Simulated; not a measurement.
# Br5TlP2H2, r2SCAN: a self-consistent calculation at fixed positions

Program: an electronic-structure code (development build), plane waves with its own PAW datasets. The cell is a crystal's, with a point defect. It was generated, and needn't be a real material.

## Input

Lengths are in Å, energies in eV and positions fractional. Keys for the starting density, mixing and convergence are left out.

```yaml
crystal:
  lattice:
    - [3.235994, 5.563867, 0.007511]
    - [-3.196712, 5.541188, -0.002058]
    - [0.011024, 0.003628, 7.497416]
  atoms:
    - { symbol: Br, position: [0.690715, 0.945142, 0.004259] }
    - { symbol: Br, position: [0.059324, 0.630694, 0.51756] }
    - { symbol: Br, position: [0.355921, 0.714604, 0.99679] }
    - { symbol: Br, position: [0.323716, 0.058585, 0.506812] }
    - { symbol: Tl, position: [0.95333, 0.361452, 0.012274] }
    - { symbol: Br, position: [0.615986, 0.333045, 0.494902] }
    - { symbol: P, position: [0.651763, 0.674203, 0.092721] }
    - { symbol: P, position: [0.336789, 0.335456, 0.574491] }
    - { symbol: H, position: [0.666804, 0.666371, 0.237142] }
    - { symbol: H, position: [0.326596, 0.332451, 0.73532] }
kpoints:
  mp_grid: { grid: [3, 3, 3], shift: [0.5, 0.5, 0.0] }
magnetization:
  spin_polarized: false
scf:
  occupations: { method: gaussian, width: 0.0713 }
  lower_state_search: "off"
hamiltonian:
  pseudopotentials: { kind: paw }
  xc: r2scan
total_charge: -1
basis:
  ecutwfc: 500
```

## Result

- Free energy: -26955.2055 eV per cell, -2695.5205 eV per atom (its zero depends on the PAW datasets)
- Energy extrapolated to zero smearing: -26955.1953 eV per cell
- Valence electrons: 61
- k-points at the start of the run: 14
- Spin: not polarised

Electrons near each atom are the smooth valence density's integral over a sphere (radii in Å: Br 1.40, Tl 1.40, P 1.39, H 0.66). The spheres may overlap, only waves up to 11 Å⁻¹ are summed, and the values aren't ionic charges.

| Atom | Electrons |
|---|---|
| Br 1 | 6.43 |
| Br 2 | 6.54 |
| Br 3 | 6.49 |
| Br 4 | 6.55 |
| Tl 5 | 11.76 |
| Br 6 | 6.54 |
| P 7 | 6.79 |
| P 8 | 7.04 |
| H 9 | 1.08 |
| H 10 | 0.95 |

Long-wave Fourier components of the smooth valence density, as its integral over the cell times exp(-iG·r), in electrons:

| h k l | d, Å | Re | Im |
|---|---|---|---|
| 0 0 1 | 7.497 | 5.76 | -0.66 |
| 1 0 0 | 5.583 | -1.08 | 0.54 |
| 1 1 0 | 5.552 | -8.09 | -5.24 |
| 0 1 0 | 5.549 | -8.73 | -3.84 |
| 1 0 1 | 4.484 | 10.6 | 10.8 |
| 1 0 -1 | 4.471 | 0.99 | 10.6 |
| 0 1 -1 | 4.465 | -4.50 | 5.37 |
| 1 1 1 | 4.464 | -6.74 | -14.7 |
| 1 1 -1 | 4.460 | 3.03 | -14.8 |
| 0 1 1 | 4.456 | 1.58 | 6.06 |
| 0 0 2 | 3.749 | 28.7 | -7.00 |
| 2 1 0 | 3.218 | -3.61 | -3.99 |
| 1 -1 0 | 3.216 | -6.64 | 2.34 |
| 1 2 0 | 3.199 | -5.02 | 4.18 |

This state isn't known to be the ground state.
